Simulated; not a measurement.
# Gd4Rb2Ru2S8, PBE: a self-consistent calculation at fixed positions

Program: an electronic-structure code (development build), plane waves with its own PAW datasets. The cell is a known structure type with other elements put in, then strained and with its atoms displaced. It was generated, and needn't be a real material.

## Input

Lengths are in Å, energies in eV and positions fractional. Keys for the starting density, mixing and convergence are left out.

```yaml
crystal:
  lattice:
    - [3.990155, 0.009624, 0.01412]
    - [1.978597, -6.811134, 0.003613]
    - [-0.048728, -0.006946, -13.700289]
  atoms:
    - { symbol: Gd, position: [0.383862, 0.262494, 0.937155] }
    - { symbol: Gd, position: [0.636602, 0.728876, 0.429063] }
    - { symbol: Gd, position: [0.642504, 0.734349, 0.067359] }
    - { symbol: Gd, position: [0.404315, 0.262433, 0.552722] }
    - { symbol: Rb, position: [0.106814, 0.788366, 0.74908] }
    - { symbol: Rb, position: [0.879952, 0.223208, 0.256949] }
    - { symbol: Ru, position: [0.832264, 0.345092, 0.747104] }
    - { symbol: Ru, position: [0.200365, 0.666518, 0.256545] }
    - { symbol: S, position: [0.40591, 0.151247, 0.742387] }
    - { symbol: S, position: [0.56914, 0.849915, 0.25632] }
    - { symbol: S, position: [0.292856, 0.481162, 0.390941] }
    - { symbol: S, position: [0.706911, 0.526097, 0.890134] }
    - { symbol: S, position: [0.69864, 0.528438, 0.606229] }
    - { symbol: S, position: [0.266821, 0.481323, 0.111846] }
    - { symbol: S, position: [0.975533, 0.005553, 0.002201] }
    - { symbol: S, position: [0.971759, 0.992236, 0.501051] }
kpoints:
  mp_grid: { grid: [5, 3, 2], shift: [0.5, 0.5, 0.0] }
magnetization:
  spin_polarized: false
scf:
  occupations: { method: fermi_dirac }
  lower_state_search: "off"
hamiltonian:
  pseudopotentials: { kind: paw }
  xc: pbe
basis:
  ecutwfc: 420
```

## Result

- Free energy: -62831.9620 eV per cell, -3926.9976 eV per atom (its zero depends on the PAW datasets)
- Energy extrapolated to zero smearing: -62830.3766 eV per cell
- Valence electrons: 170
- k-points at the start of the run: 16
- Spin: not polarised

Electrons near each atom are the smooth valence density's integral over a sphere (radii in Å: Gd 1.40, Rb 1.40, Ru 1.40, S 1.32). The spheres may overlap, only waves up to 11 Å⁻¹ are summed, and the values aren't ionic charges.

| Atom | Electrons |
|---|---|
| Gd 1 | 15.89 |
| Gd 2 | 16.02 |
| Gd 3 | 15.89 |
| Gd 4 | 15.94 |
| Rb 5 | 7.50 |
| Rb 6 | 7.50 |
| Ru 7 | 15.25 |
| Ru 8 | 15.42 |
| S 9 | 5.48 |
| S 10 | 5.64 |
| S 11 | 5.63 |
| S 12 | 5.48 |
| S 13 | 5.48 |
| S 14 | 5.48 |
| S 15 | 5.35 |
| S 16 | 5.35 |

Long-wave Fourier components of the smooth valence density, as its integral over the cell times exp(-iG·r), in electrons:

| h k l | d, Å | Re | Im |
|---|---|---|---|
| 0 0 1 | 13.700 | -2.24 | -2.46 |
| 0 0 2 | 6.850 | 4.68 | 2.91 |
| 0 1 0 | 6.816 | -22.4 | 0.96 |
| 0 1 1 | 6.105 | 40.3 | 0.45 |
| 0 1 -1 | 6.100 | -38.9 | -0.34 |
| 0 1 2 | 4.834 | 7.40 | -4.08 |
| 0 1 -2 | 4.829 | 8.06 | -2.16 |
| 0 0 3 | 4.567 | 2.39 | -2.27 |
| 1 0 0 | 3.834 | -20.7 | 3.85 |
| 1 1 0 | 3.824 | -7.31 | 1.83 |
| 0 1 3 | 3.796 | 29.5 | 3.96 |
| 0 1 -3 | 3.792 | -29.0 | 1.45 |
| 1 0 -1 | 3.699 | 7.50 | -2.65 |
| 1 1 -1 | 3.690 | -5.92 | -0.59 |

This state isn't known to be the ground state.
